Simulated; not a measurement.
# Ni4TiSb2, r2SCAN: a self-consistent calculation at fixed positions

Program: an electronic-structure code (development build), plane waves with its own PAW datasets. The cell is a crystal's, with a point defect. It was generated, and needn't be a real material.

## Input

Lengths are in Å, energies in eV and positions fractional. Keys for the starting density, mixing and convergence are left out.

```yaml
crystal:
  lattice:
    - [-3.130695, 0.046736, 3.102093]
    - [3.057173, -0.102076, 3.028572]
    - [-0.148812, 6.178419, -0.05534]
  atoms:
    - { symbol: Ni, position: [0.971555, 0.502043, 0.254844] }
    - { symbol: Ni, position: [0.466088, 0.016133, 0.717431] }
    - { symbol: Ni, position: [0.962956, 0.442807, 0.772132] }
    - { symbol: Ni, position: [0.472991, 0.008481, 0.248298] }
    - { symbol: Ti, position: [0.021666, 0.993082, 0.533194] }
    - { symbol: Sb, position: [0.021989, 0.00411, 0.008723] }
    - { symbol: Sb, position: [0.513302, 0.486643, 0.492878] }
kpoints:
  mp_grid: { grid: [4, 4, 3], shift: [0.0, 0.0, 0.0] }
magnetization:
  spin_polarized: false
scf:
  occupations: { method: fermi_dirac }
  lower_state_search: "off"
hamiltonian:
  pseudopotentials: { kind: paw }
  xc: r2scan
basis:
  ecutwfc: 500
```

## Result

- Free energy: -38884.3617 eV per cell, -5554.9088 eV per atom (its zero depends on the PAW datasets)
- Energy extrapolated to zero smearing: -38884.2836 eV per cell
- Valence electrons: 114
- k-points at the start of the run: 26
- Spin: not polarised

Electrons near each atom are the smooth valence density's integral over a sphere (radii in Å: Ni 1.38, Ti 1.40, Sb 1.40). The spheres may overlap, only waves up to 11 Å⁻¹ are summed, and the values aren't ionic charges.

| Atom | Electrons |
|---|---|
| Ni 1 | 17.66 |
| Ni 2 | 17.78 |
| Ni 3 | 17.68 |
| Ni 4 | 17.64 |
| Ti 5 | 11.01 |
| Sb 6 | 13.34 |
| Sb 7 | 13.34 |

Long-wave Fourier components of the smooth valence density, as its integral over the cell times exp(-iG·r), in electrons:

| h k l | d, Å | Re | Im |
|---|---|---|---|
| 0 0 1 | 6.172 | -11.6 | 0.36 |
| 1 0 0 | 4.406 | 8.97 | -1.46 |
| 0 1 0 | 4.300 | 10.0 | -8.57 |
| 1 0 1 | 3.622 | 16.5 | 1.63 |
| 0 1 -1 | 3.608 | 1.92 | -2.52 |
| 1 0 -1 | 3.551 | 16.3 | -1.85 |
| 0 1 1 | 3.453 | 13.3 | 2.08 |
| 1 -1 0 | 3.091 | -28.7 | -12.2 |
| 0 0 2 | 3.086 | -28.8 | -4.40 |
| 1 1 0 | 3.064 | -27.1 | -15.4 |
| 1 -1 1 | 2.819 | -8.47 | 3.98 |
| 1 1 -1 | 2.765 | -10.3 | -4.41 |
| 1 1 1 | 2.724 | -0.04 | 1.68 |
| 1 -1 -1 | 2.711 | -2.23 | 1.59 |

This state isn't known to be the ground state.
